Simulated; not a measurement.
# Cr, a composed functional: a self-consistent calculation at fixed positions

Program: an electronic-structure code (development build), plane waves with its own PAW datasets. The system is an isolated atom, molecule or cluster in a periodic box.

## Input

Lengths are in Å, energies in eV and positions fractional. Keys for the starting density, mixing and convergence are left out.

```yaml
crystal:
  lattice:
    - [8.935134, 0.0, 0.0]
    - [0.0, 11.40147, 0.0]
    - [0.0, 0.0, 9.147885]
  atoms:
    - { symbol: Cr, position: [0.068279, 0.962343, 0.572235] }
kpoints:
  mp_grid: { grid: [1, 1, 1], shift: [0.0, 0.0, 0.0] }
magnetization:
  spin_polarized: false
scf:
  occupations: { method: fermi_dirac, width: 0.0988 }
  lower_state_search: "off"
hamiltonian:
  pseudopotentials: { kind: paw }
  xc: { exchange: { rpw86: 0.56, pbe: 0.44 }, correlation: pbe }
basis:
  ecutwfc: 420
```

## Result

- Free energy: -3382.5845 eV per cell, -3382.5845 eV per atom (its zero depends on the PAW datasets)
- Energy extrapolated to zero smearing: -3382.1908 eV per cell
- Valence electrons: 14
- k-points at the start of the run: 1
- Spin: not polarised

Electrons near each atom are the smooth valence density's integral over a sphere (radii in Å: Cr 1.40). The spheres may overlap, only waves up to 11 Å⁻¹ are summed, and the values aren't ionic charges.

| Atom | Electrons |
|---|---|
| Cr 1 | 12.56 |

Long-wave Fourier components of the smooth valence density, as its integral over the cell times exp(-iG·r), in electrons:

| h k l | d, Å | Re | Im |
|---|---|---|---|
| 0 1 0 | 11.402 | 13.1 | 3.16 |
| 0 0 1 | 9.148 | -11.8 | 5.78 |
| 1 0 0 | 8.935 | 12.0 | -5.47 |
| 0 1 1 | 7.135 | -12.4 | 2.74 |
| 0 1 -1 | 7.135 | -9.81 | -8.11 |
| 1 1 0 | 7.033 | 12.5 | -2.43 |
| 1 -1 0 | 7.033 | 9.98 | -7.84 |
| 1 0 1 | 6.392 | -7.91 | 9.63 |
| 1 0 -1 | 6.392 | -12.5 | -0.31 |
| 0 2 0 | 5.701 | 10.8 | 5.54 |
| 1 1 1 | 5.576 | -9.64 | 7.27 |
| 1 1 -1 | 5.576 | -11.7 | -3.12 |
| 1 -1 1 | 5.576 | -5.26 | 10.9 |
| 1 -1 -1 | 5.576 | -11.8 | 2.54 |

This state isn't known to be the ground state.
